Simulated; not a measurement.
# Cu2CaS2, r2SCANh: a self-consistent calculation at fixed positions

Program: an electronic-structure code (development build), plane waves with its own PAW datasets. The cell is strained, with displaced atoms. It was generated, and needn't be a real material.

## Input

Lengths are in Å, energies in eV and positions fractional. Keys for the starting density, mixing and convergence are left out.

```yaml
crystal:
  lattice:
    - [1.996357, 3.462349, 0.039161]
    - [-2.012092, 3.471433, 0.029749]
    - [0.015582, 0.065868, 6.541691]
  atoms:
    - { symbol: Cu, position: [0.325996, 0.359278, 0.369383], spin: 1.0 }
    - { symbol: Cu, position: [0.693223, 0.663786, 0.617003], spin: 1.0 }
    - { symbol: Ca, position: [0.00631, 0.998087, 0.003913], spin: 0.0 }
    - { symbol: S, position: [0.282545, 0.387924, 0.71899], spin: 0.0 }
    - { symbol: S, position: [0.760656, 0.593076, 0.236206], spin: 0.0 }
kpoints:
  mp_grid: { grid: [3, 3, 2], shift: [0, 0, 0] }
magnetization:
  spin_polarized: true
scf:
  occupations: { method: fermi_dirac, width: 0.0119 }
hamiltonian:
  pseudopotentials: { kind: paw }
  xc: r2scanh
basis:
  ecutwfc: 500
```

## Result

The hybrid ran on the mesh above. Its free energy and density were then corrected to a 5×5×3 mesh, by adding the change that an r2SCAN run showed between the two meshes.

- Free energy: -16898.8522 eV per cell, -3379.7704 eV per atom (its zero depends on the PAW datasets)
- Valence electrons: 60
- k-points at the start of the run: 10
- Spin: collinear, with every site's spin moment under 0.01 μB

Electrons near each atom are the smooth valence density's integral over a sphere (radii in Å: Cu 1.40, Ca 1.40, S 1.32). The spheres may overlap, only waves up to 11 Å⁻¹ are summed, and the values aren't ionic charges.

| Atom | Electrons |
|---|---|
| Cu 1 | 18.67 |
| Cu 2 | 18.60 |
| Ca 3 | 8.45 |
| S 4 | 5.55 |
| S 5 | 5.56 |

Long-wave Fourier components of the smooth valence density, as its integral over the cell times exp(-iG·r), in electrons:

| h k l | d, Å | Re | Im |
|---|---|---|---|
| 0 0 1 | 6.541 | -17.4 | -1.36 |
| 0 1 0 | 3.477 | -16.9 | 1.06 |
| 1 1 0 | 3.466 | -13.1 | 2.19 |
| 1 0 0 | 3.463 | -6.63 | 0.60 |
| 0 0 2 | 3.270 | 0.56 | -1.98 |
| 1 1 1 | 3.088 | 29.7 | -3.18 |
| 1 0 1 | 3.079 | 0.80 | -0.15 |
| 0 1 1 | 3.078 | 4.31 | 0.79 |
| 0 1 -1 | 3.063 | 31.4 | -2.88 |
| 1 0 -1 | 3.043 | 27.6 | -1.38 |
| 1 1 -1 | 3.038 | 3.36 | 0.17 |
| 1 1 2 | 2.403 | -16.0 | 1.14 |
| 1 0 2 | 2.395 | 28.2 | 0.14 |
| 0 1 2 | 2.389 | 27.7 | 0.88 |

This state isn't known to be the ground state.
